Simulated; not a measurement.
# Pt2Sn2Ca2, HSE06: a self-consistent calculation at fixed positions

Program: an electronic-structure code (development build), plane waves with its own PAW datasets. The cell is a known structure type with other elements put in, then strained and with its atoms displaced. It was generated, and needn't be a real material.

## Input

Lengths are in Å, energies in eV and positions fractional. Keys for the starting density, mixing and convergence are left out.

```yaml
crystal:
  lattice:
    - [-2.261864, 3.456268, 3.914152]
    - [4.536758, -0.035057, 0.039557]
    - [2.206596, 3.524689, -4.008638]
  atoms:
    - { symbol: Pt, position: [0.857721, 0.66647, 0.546428] }
    - { symbol: Pt, position: [0.451043, 0.705237, 0.107399] }
    - { symbol: Sn, position: [0.307515, 0.999052, 0.304409] }
    - { symbol: Sn, position: [0.702717, 0.004476, 0.685357] }
    - { symbol: Ca, position: [0.317907, 0.307975, 0.678805] }
    - { symbol: Ca, position: [0.886142, 0.369371, 0.107782] }
kpoints:
  mp_grid: { grid: [2, 3, 2], shift: [0, 0, 0] }
magnetization:
  spin_polarized: false
scf:
  occupations: { method: fermi_dirac }
hamiltonian:
  pseudopotentials: { kind: paw }
  xc: hse06
basis:
  ecutwfc: 420
```

## Result

The hybrid ran on the mesh above. Its free energy and density were then corrected to a 4×5×4 mesh, by adding the change that a PBE run showed between the two meshes.

- Free energy: -40746.8623 eV per cell, -6791.1437 eV per atom (its zero depends on the PAW datasets)
- Valence electrons: 84
- k-points at the start of the run: 8
- Spin: not polarised

Electrons near each atom are the smooth valence density's integral over a sphere (radii in Å: Pt 1.40, Sn 1.40, Ca 1.40). The spheres may overlap, only waves up to 11 Å⁻¹ are summed, and the values aren't ionic charges.

| Atom | Electrons |
|---|---|
| Pt 1 | 17.16 |
| Pt 2 | 17.12 |
| Sn 3 | 12.55 |
| Sn 4 | 12.63 |
| Ca 5 | 8.56 |
| Ca 6 | 8.49 |

Long-wave Fourier components of the smooth valence density, as its integral over the cell times exp(-iG·r), in electrons:

| h k l | d, Å | Re | Im |
|---|---|---|---|
| 0 0 1 | 5.317 | -8.34 | -3.18 |
| 1 0 0 | 5.180 | -9.64 | 5.41 |
| 1 0 -1 | 3.980 | 4.28 | -13.0 |
| 0 1 0 | 3.970 | 2.43 | 13.0 |
| 1 -1 -1 | 3.912 | -6.13 | 10.1 |
| 1 -1 0 | 3.830 | -2.28 | 1.28 |
| 0 1 1 | 3.777 | 1.24 | -1.18 |
| 1 0 1 | 3.489 | -23.2 | -2.20 |
| 0 1 -1 | 2.800 | -10.7 | -2.21 |
| 1 -1 -2 | 2.740 | -12.1 | -4.02 |
| 1 1 0 | 2.739 | -12.7 | -8.04 |
| 2 -1 -1 | 2.721 | -10.4 | -5.50 |
| 0 0 2 | 2.659 | -2.64 | -24.2 |
| 1 -1 1 | 2.656 | -11.3 | 25.2 |

This state isn't known to be the ground state.
